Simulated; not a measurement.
# La4O4Se3, PBE: a self-consistent calculation at fixed positions

Program: an electronic-structure code (development build), plane waves with its own PAW datasets. The cell is strained, with displaced atoms. It was generated, and needn't be a real material.

## Input

Lengths are in Å, energies in eV and positions fractional. Keys for the starting density, mixing and convergence are left out.

```yaml
crystal:
  lattice:
    - [0.027932, -0.012661, 4.134252]
    - [0.159081, -8.642644, 0.02652]
    - [6.475271, -0.128855, 2.112189]
  atoms:
    - { symbol: La, position: [0.984457, 0.49935, 0.034372] }
    - { symbol: O, position: [0.383453, 0.494736, 0.244577] }
    - { symbol: Se, position: [0.691217, 0.000848, 0.620664] }
    - { symbol: Se, position: [0.643263, 0.636505, 0.711038] }
    - { symbol: Se, position: [0.648086, 0.35543, 0.712851] }
    - { symbol: La, position: [0.303001, 0.762367, 0.372976] }
    - { symbol: La, position: [0.304589, 0.243279, 0.369851] }
    - { symbol: La, position: [0.994521, 0.999582, 0.999398] }
    - { symbol: O, position: [0.917682, 0.754444, 0.180365] }
    - { symbol: O, position: [0.902055, 0.246222, 0.188409] }
    - { symbol: O, position: [0.412674, 0.000994, 0.171784] }
kpoints:
  mp_grid: { grid: [5, 2, 3], shift: [0.0, 0.5, 0.0] }
magnetization:
  spin_polarized: false
scf:
  occupations: { method: fermi_dirac }
  lower_state_search: "off"
hamiltonian:
  pseudopotentials: { kind: paw }
  xc: pbe
basis:
  ecutwfc: 420
```

## Result

- Free energy: -43698.7033 eV per cell, -3972.6094 eV per atom (its zero depends on the PAW datasets)
- Energy extrapolated to zero smearing: -43698.7033 eV per cell
- Valence electrons: 116
- k-points at the start of the run: 15
- Spin: not polarised

Electrons near each atom are the smooth valence density's integral over a sphere (radii in Å: La 1.40, O 0.95, Se 1.40). The spheres may overlap, only waves up to 11 Å⁻¹ are summed, and the values aren't ionic charges.

| Atom | Electrons |
|---|---|
| La 1 | 8.26 |
| O 2 | 5.67 |
| Se 3 | 15.03 |
| Se 4 | 15.08 |
| Se 5 | 15.05 |
| La 6 | 8.23 |
| La 7 | 8.29 |
| La 8 | 8.26 |
| O 9 | 5.68 |
| O 10 | 5.69 |
| O 11 | 5.69 |

Long-wave Fourier components of the smooth valence density, as the integral over the cell of the density times exp(-iG·r), in electrons:

| h k l | d, Å | Re | Im |
|---|---|---|---|
| 0 1 0 | 8.638 | -2.60 | -0.86 |
| 0 0 1 | 6.457 | -5.00 | 2.96 |
| 0 1 1 | 5.267 | -3.86 | -6.01 |
| 0 1 -1 | 5.082 | -3.89 | 6.33 |
| 0 2 0 | 4.319 | 8.20 | 0.48 |
| 1 0 1 | 3.953 | -13.8 | -20.9 |
| 1 0 0 | 3.922 | -11.7 | 21.0 |
| 0 2 1 | 3.654 | 9.61 | 10.3 |
| 1 1 1 | 3.618 | 4.29 | 1.48 |
| 1 -1 0 | 3.579 | 3.59 | -1.33 |
| 1 -1 1 | 3.571 | 3.82 | 0.23 |
| 1 1 0 | 3.563 | 5.22 | -0.34 |
| 0 2 -1 | 3.530 | 7.27 | -9.72 |
| 0 0 2 | 3.229 | -25.1 | -25.9 |

This state isn't known to be the ground state.
